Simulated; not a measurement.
# SnNbRh, a composed functional: a self-consistent calculation at fixed positions

Program: an electronic-structure code (development build), plane waves with its own PAW datasets. The cell matches entry 1523921 of the Crystallography Open Database, at 0.989 times its volume per atom.

## Input

Lengths are in Å, energies in eV and positions fractional. Keys for the starting density, mixing and convergence are left out.

```yaml
crystal:
  lattice:
    - [0.0, 3.054281, 3.054281]
    - [3.054281, 0.0, 3.054281]
    - [3.054281, 3.054281, 0.0]
  atoms:
    - { symbol: Sn, position: [0.25, 0.25, 0.25] }
    - { symbol: Nb, position: [0.0, 0.0, 0.0] }
    - { symbol: Rh, position: [0.5, 0.5, 0.5] }
kpoints:
  mp_grid: { grid: [3, 3, 3], shift: [0, 0, 0] }
magnetization:
  spin_polarized: false
scf:
  occupations: { method: cold, width: 0.2487 }
hamiltonian:
  pseudopotentials: { kind: paw }
  xc:
    exchange: hjs_pbesol
    correlation: pbesol
    exx: { coeff: 0.188, omega: 0.295 }
basis:
  ecutwfc: 420
```

## Result

The hybrid ran on the mesh above. Its free energy and density were then corrected to a 5×5×5 mesh, by adding the change that a PBEsol run showed between the two meshes.

- Free energy: -16828.9644 eV per cell, -5609.6548 eV per atom (its zero depends on the PAW datasets)
- Valence electrons: 44
- k-points at the start of the run: 4
- Spin: not polarised

Electrons near each atom are the smooth valence density's integral over a sphere (radii in Å: Sn 1.40, Nb 1.40, Rh 1.40). The spheres may overlap, only waves up to 11 Å⁻¹ are summed, and the values aren't ionic charges.

| Atom | Electrons |
|---|---|
| Sn 1 | 12.90 |
| Nb 2 | 11.30 |
| Rh 3 | 16.38 |

Long-wave Fourier components of the smooth valence density, as its integral over the cell times exp(-iG·r), in electrons:

| h k l | d, Å | Re | Im |
|---|---|---|---|
| 0 1 0 | 3.527 | -4.24 | -9.23 |
| 1 0 0 | 3.527 | -4.24 | -9.23 |
| 1 1 1 | 3.527 | -4.24 | 9.23 |
| 0 0 1 | 3.527 | -4.24 | -9.23 |
| 0 1 1 | 3.054 | 9.38 | 0.00 |
| 1 0 1 | 3.054 | 9.38 | 0.00 |
| 1 1 0 | 3.054 | 9.38 | 0.00 |
| 0 1 -1 | 2.160 | 17.4 | 0.00 |
| 1 0 -1 | 2.160 | 17.4 | 0.00 |
| 1 1 2 | 2.160 | 17.4 | 0.00 |
| 1 2 1 | 2.160 | 17.4 | 0.00 |
| 1 -1 0 | 2.160 | 17.4 | 0.00 |
| 2 1 1 | 2.160 | 17.4 | 0.00 |
| 0 1 2 | 1.842 | -2.62 | 4.55 |

This state isn't known to be the ground state.
